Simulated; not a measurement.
# PbTiO3, PBE: a self-consistent calculation at fixed positions

Program: an electronic-structure code (development build), plane waves with its own PAW datasets. The cell matches entry 2107523 of the Crystallography Open Database, at 0.976 times its volume per atom.

## Input

Lengths are in Å, energies in eV and positions fractional. Keys for the starting density, mixing and convergence are left out.

```yaml
crystal:
  lattice:
    - [3.87982251, 0.0, 0.0]
    - [0.0, 3.87982251, 0.0]
    - [0.0, 0.0, 4.09068998]
  atoms:
    - { symbol: Pb, position: [0.0, 0.0, 0.0] }
    - { symbol: Ti, position: [0.5, 0.5, 0.5347] }
    - { symbol: O, position: [0.5, 0.5, 0.102] }
    - { symbol: O, position: [0.5, 0.0, 0.605] }
    - { symbol: O, position: [0.0, 0.5, 0.605] }
kpoints:
  mp_grid: { grid: [5, 5, 5], shift: [0.0, 0.0, 0.0] }
magnetization:
  spin_polarized: false
scf:
  occupations: { method: cold, width: 0.0204 }
  lower_state_search: "off"
hamiltonian:
  pseudopotentials: { kind: paw }
  xc: pbe
basis:
  ecutwfc: 420
```

## Result

- Free energy: -16112.3906 eV per cell, -3222.4781 eV per atom (its zero depends on the PAW datasets)
- Energy extrapolated to zero smearing: -16112.3906 eV per cell
- Valence electrons: 44
- k-points at the start of the run: 18
- Spin: not polarised

Electrons near each atom are the smooth valence density's integral over a sphere (radii in Å: Pb 1.40, Ti 1.40, O 0.95). The spheres may overlap, only waves up to 11 Å⁻¹ are summed, and the values aren't ionic charges.

| Atom | Electrons |
|---|---|
| Pb 1 | 11.85 |
| Ti 2 | 12.14 |
| O 3 | 5.71 |
| O 4 | 5.72 |
| O 5 | 5.72 |

Long-wave Fourier components of the smooth valence density, as its integral over the cell times exp(-iG·r), in electrons:

| h k l | d, Å | Re | Im |
|---|---|---|---|
| 0 0 1 | 4.091 | -3.03 | 5.09 |
| 0 1 0 | 3.880 | -4.34 | 0.00 |
| 1 0 0 | 3.880 | -4.34 | 0.00 |
| 0 1 1 | 2.815 | 10.2 | 1.10 |
| 0 1 -1 | 2.815 | 10.2 | -1.10 |
| 1 0 1 | 2.815 | 10.2 | 1.10 |
| 1 0 -1 | 2.815 | 10.2 | -1.10 |
| 1 1 0 | 2.743 | 9.19 | 0.00 |
| 1 -1 0 | 2.743 | 9.19 | 0.00 |
| 1 1 1 | 2.279 | 8.36 | -5.36 |
| 1 1 -1 | 2.279 | 8.36 | 5.36 |
| 1 -1 1 | 2.279 | 8.36 | -5.36 |
| 1 -1 -1 | 2.279 | 8.36 | 5.36 |
| 0 0 2 | 2.045 | 11.3 | -11.2 |

This state isn't known to be the ground state.
